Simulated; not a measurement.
# N8Bi4Ge4, PBEsol: a self-consistent calculation at fixed positions

Program: an electronic-structure code (development build), plane waves with its own PAW datasets. The cell is a known structure type with other elements put in, at an estimated volume. It was generated, and needn't be a real material.

## Input

Lengths are in Å, energies in eV and positions fractional. Keys for the starting density, mixing and convergence are left out.

```yaml
crystal:
  lattice:
    - [6.030821, 0.0, 0.0]
    - [0.0, 7.122207, 0.0]
    - [0.0, 0.0, 5.743323]
  atoms:
    - { symbol: "N", position: [0.07, 0.115, 0.365] }
    - { symbol: "N", position: [0.93, 0.885, 0.865] }
    - { symbol: "N", position: [0.43, 0.615, 0.865] }
    - { symbol: "N", position: [0.57, 0.385, 0.365] }
    - { symbol: Bi, position: [0.083, 0.62, 0.0] }
    - { symbol: Bi, position: [0.917, 0.38, 0.5] }
    - { symbol: Bi, position: [0.417, 0.12, 0.5] }
    - { symbol: Bi, position: [0.583, 0.88, 0.0] }
    - { symbol: Ge, position: [0.083, 0.125, 0.0] }
    - { symbol: Ge, position: [0.917, 0.875, 0.5] }
    - { symbol: Ge, position: [0.417, 0.625, 0.5] }
    - { symbol: Ge, position: [0.583, 0.375, 0.0] }
    - { symbol: "N", position: [0.095, 0.64, 0.385] }
    - { symbol: "N", position: [0.905, 0.36, 0.885] }
    - { symbol: "N", position: [0.405, 0.14, 0.885] }
    - { symbol: "N", position: [0.595, 0.86, 0.385] }
kpoints:
  mp_grid: { grid: [3, 3, 3], shift: [0.5, 0.0, 0.0] }
magnetization:
  spin_polarized: false
scf:
  occupations: { method: fermi_dirac }
  lower_state_search: "off"
hamiltonian:
  pseudopotentials: { kind: paw }
  xc: pbesol
basis:
  ecutwfc: 420
```

## Result

- Free energy: -68998.4065 eV per cell, -4312.4004 eV per atom (its zero depends on the PAW datasets)
- Energy extrapolated to zero smearing: -68998.3208 eV per cell
- Valence electrons: 156
- k-points at the start of the run: 8
- Spin: not polarised

Electrons near each atom are the smooth valence density's integral over a sphere (radii in Å: N 1.02, Bi 1.40, Ge 1.40). The spheres may overlap, only waves up to 11 Å⁻¹ are summed, and the values aren't ionic charges.

| Atom | Electrons |
|---|---|
| N 1 | 4.79 |
| N 2 | 4.79 |
| N 3 | 4.79 |
| N 4 | 4.79 |
| Bi 5 | 13.01 |
| Bi 6 | 13.01 |
| Bi 7 | 13.01 |
| Bi 8 | 13.01 |
| Ge 9 | 13.12 |
| Ge 10 | 13.12 |
| Ge 11 | 13.12 |
| Ge 12 | 13.12 |
| N 13 | 4.82 |
| N 14 | 4.82 |
| N 15 | 4.82 |
| N 16 | 4.82 |

Long-wave Fourier components of the smooth valence density, as its integral over the cell times exp(-iG·r), in electrons:

| h k l | d, Å | Re | Im |
|---|---|---|---|
| 1 1 0 | 4.603 | 3.13 | 0.00 |
| 1 -1 0 | 4.603 | 3.13 | 0.00 |
| 0 1 1 | 4.471 | 0.22 | -5.15 |
| 0 1 -1 | 4.471 | -0.22 | -5.15 |
| 1 1 1 | 3.591 | -0.07 | -2.16 |
| 1 1 -1 | 3.591 | 0.07 | -2.16 |
| 1 -1 1 | 3.591 | -0.07 | -2.16 |
| 1 -1 -1 | 3.591 | 0.07 | -2.16 |
| 0 2 0 | 3.561 | 1.37 | 0.00 |
| 1 2 0 | 3.066 | -48.9 | 0.00 |
| 1 -2 0 | 3.066 | 48.9 | 0.00 |
| 2 0 0 | 3.015 | 49.2 | 0.00 |
| 0 0 2 | 2.872 | 67.5 | 26.3 |
| 2 1 0 | 2.777 | -2.58 | 0.00 |

This state isn't known to be the ground state.
